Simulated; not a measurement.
# Pd2Th4, PBE with spin-orbit coupling: a self-consistent calculation at fixed positions

Program: an electronic-structure code (development build), plane waves with its own PAW datasets. The cell matches entry 2310191 of the Crystallography Open Database, at 0.965 times its volume per atom.

## Input

Lengths are in Å, energies in eV and positions fractional. Keys for the starting density, mixing and convergence are left out.

```yaml
crystal:
  lattice:
    - [-3.62194319, 3.62194319, 2.93016686]
    - [3.62194319, -3.62194319, 2.93016686]
    - [3.62194319, 3.62194319, -2.93016686]
  atoms:
    - { symbol: Pd, position: [0.25, 0.25, 0.0], spin: 1, spin_axis: [0.61378, 0.61378, -0.49655] }
    - { symbol: Pd, position: [0.75, 0.75, 0.0], spin: 1, spin_axis: [0.61378, 0.61378, -0.49655] }
    - { symbol: Th, position: [0.66, 0.16, 0.82] }
    - { symbol: Th, position: [0.16, 0.34, 0.5] }
    - { symbol: Th, position: [0.34, 0.84, 0.18] }
    - { symbol: Th, position: [0.84, 0.66, 0.5] }
kpoints:
  mp_grid: { grid: [4, 4, 4], shift: [0.5, 0.5, 0.5] }
magnetization:
  noncollinear: true
  spin_orbit: true
scf:
  occupations: { method: fermi_dirac }
hamiltonian:
  pseudopotentials: { kind: paw_fr }
  xc: pbe
basis:
  ecutwfc: 420
```

## Result

- Free energy: -67180.7588 eV per cell, -11196.7931 eV per atom (its zero depends on the PAW datasets)
- Energy extrapolated to zero smearing: -67180.6445 eV per cell
- Valence electrons: 84
- k-points at the start of the run: 20
- Spin: spinor wavefunctions, with every site's spin moment under 0.01 μB

Electrons near each atom are the smooth valence density's integral over a sphere (radii in Å: Pd 1.40, Th 1.40). The spheres may overlap, only waves up to 11 Å⁻¹ are summed, and the values aren't ionic charges.

| Atom | Electrons |
|---|---|
| Pd 1 | 17.43 |
| Pd 2 | 17.43 |
| Th 3 | 8.61 |
| Th 4 | 8.61 |
| Th 5 | 8.61 |
| Th 6 | 8.61 |

Long-wave Fourier components of the smooth valence density, as its integral over the cell times exp(-iG·r), in electrons:

| h k l | d, Å | Re | Im |
|---|---|---|---|
| 0 0 1 | 5.122 | 21.6 | 0.00 |
| 1 -1 0 | 5.122 | 21.6 | 0.00 |
| 1 -1 1 | 3.622 | 17.5 | 0.00 |
| 1 -1 -1 | 3.622 | 17.5 | 0.00 |
| 1 1 -1 | 2.930 | -8.55 | 0.00 |
| 0 1 1 | 2.835 | 10.2 | 0.00 |
| 0 1 -2 | 2.835 | -10.2 | 0.00 |
| 1 0 1 | 2.835 | -10.2 | 0.00 |
| 1 0 -2 | 2.835 | 10.2 | 0.00 |
| 1 -2 0 | 2.835 | -10.2 | 0.00 |
| 1 -2 1 | 2.835 | 10.2 | 0.00 |
| 2 -1 0 | 2.835 | 10.2 | 0.00 |
| 2 -1 -1 | 2.835 | -10.2 | 0.00 |
| 0 0 2 | 2.561 | 22.0 | 0.00 |

This state isn't known to be the ground state.
